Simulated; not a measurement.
# Cl4Hg2Fe2, PBE with spin-orbit coupling: a self-consistent calculation at fixed positions

Program: an electronic-structure code (development build), plane waves with its own PAW datasets. The cell is a known structure type with other elements put in, then strained and with its atoms displaced. It was generated, and needn't be a real material.

## Input

Lengths are in Å, energies in eV and positions fractional. Keys for the starting density, mixing and convergence are left out.

```yaml
crystal:
  lattice:
    - [0.080754, 5.629156, 0.042703]
    - [6.088495, -2.726521, -0.045634]
    - [3.461486, 0.000609, -6.14949]
  atoms:
    - { symbol: Cl, position: [0.480519, 0.060079, 0.727202] }
    - { symbol: Cl, position: [0.466616, 0.955442, 0.232874] }
    - { symbol: Hg, position: [0.165576, 0.390928, 0.352801] }
    - { symbol: Hg, position: [0.858714, 0.697153, 0.659308] }
    - { symbol: Fe, position: [0.201947, 0.937899, 0.039224] }
    - { symbol: Fe, position: [0.784255, 0.013139, 0.003466] }
    - { symbol: Cl, position: [0.136681, 0.370563, 0.911821] }
    - { symbol: Cl, position: [0.865898, 0.687681, 0.049478] }
kpoints:
  mp_grid: { grid: [4, 4, 3], shift: [0.0, 0.0, 0.5] }
magnetization:
  noncollinear: true
  spin_orbit: true
scf:
  occupations: { method: cold, width: 0.032 }
hamiltonian:
  pseudopotentials: { kind: paw_fr }
  xc: pbe
basis:
  ecutwfc: 420
```

## Result

- Free energy: -40986.7251 eV per cell, -5123.3406 eV per atom (its zero depends on the PAW datasets)
- Energy extrapolated to zero smearing: -40986.7263 eV per cell
- Valence electrons: 100
- k-points at the start of the run: 26
- Spin: spinor wavefunctions, with every site's spin moment under 0.01 μB

Electrons near each atom are the smooth valence density's integral over a sphere (radii in Å: Cl 1.28, Hg 1.40, Fe 1.40). The spheres may overlap, only waves up to 11 Å⁻¹ are summed, and the values aren't ionic charges.

| Atom | Electrons |
|---|---|
| Cl 1 | 6.17 |
| Cl 2 | 6.41 |
| Hg 3 | 18.48 |
| Hg 4 | 18.46 |
| Fe 5 | 16.33 |
| Fe 6 | 15.67 |
| Cl 7 | 6.18 |
| Cl 8 | 6.49 |

Long-wave Fourier components of the smooth valence density, as its integral over the cell times exp(-iG·r), in electrons:

| h k l | d, Å | Re | Im |
|---|---|---|---|
| 0 0 1 | 6.135 | 18.7 | -1.76 |
| 0 1 1 | 5.628 | 18.8 | 4.63 |
| 0 1 0 | 5.327 | 13.0 | 9.99 |
| 1 0 0 | 5.044 | 22.6 | -3.12 |
| 1 -1 0 | 4.910 | 4.71 | 0.62 |
| 1 0 1 | 4.400 | -18.6 | 4.05 |
| 1 -1 -1 | 4.384 | -22.3 | -6.92 |
| 1 0 -1 | 3.534 | 21.6 | 0.94 |
| 0 1 2 | 3.513 | 44.5 | -13.7 |
| 1 -1 1 | 3.449 | 14.6 | 3.50 |
| 1 1 1 | 3.338 | 14.2 | -5.63 |
| 0 1 -1 | 3.296 | 38.9 | 2.46 |
| 1 -2 -1 | 3.254 | 3.51 | 7.92 |
| 0 0 2 | 3.068 | 10.3 | -6.07 |

A later search on this cell and these settings reached a state 286 meV per atom lower, so the state above isn't the ground state.
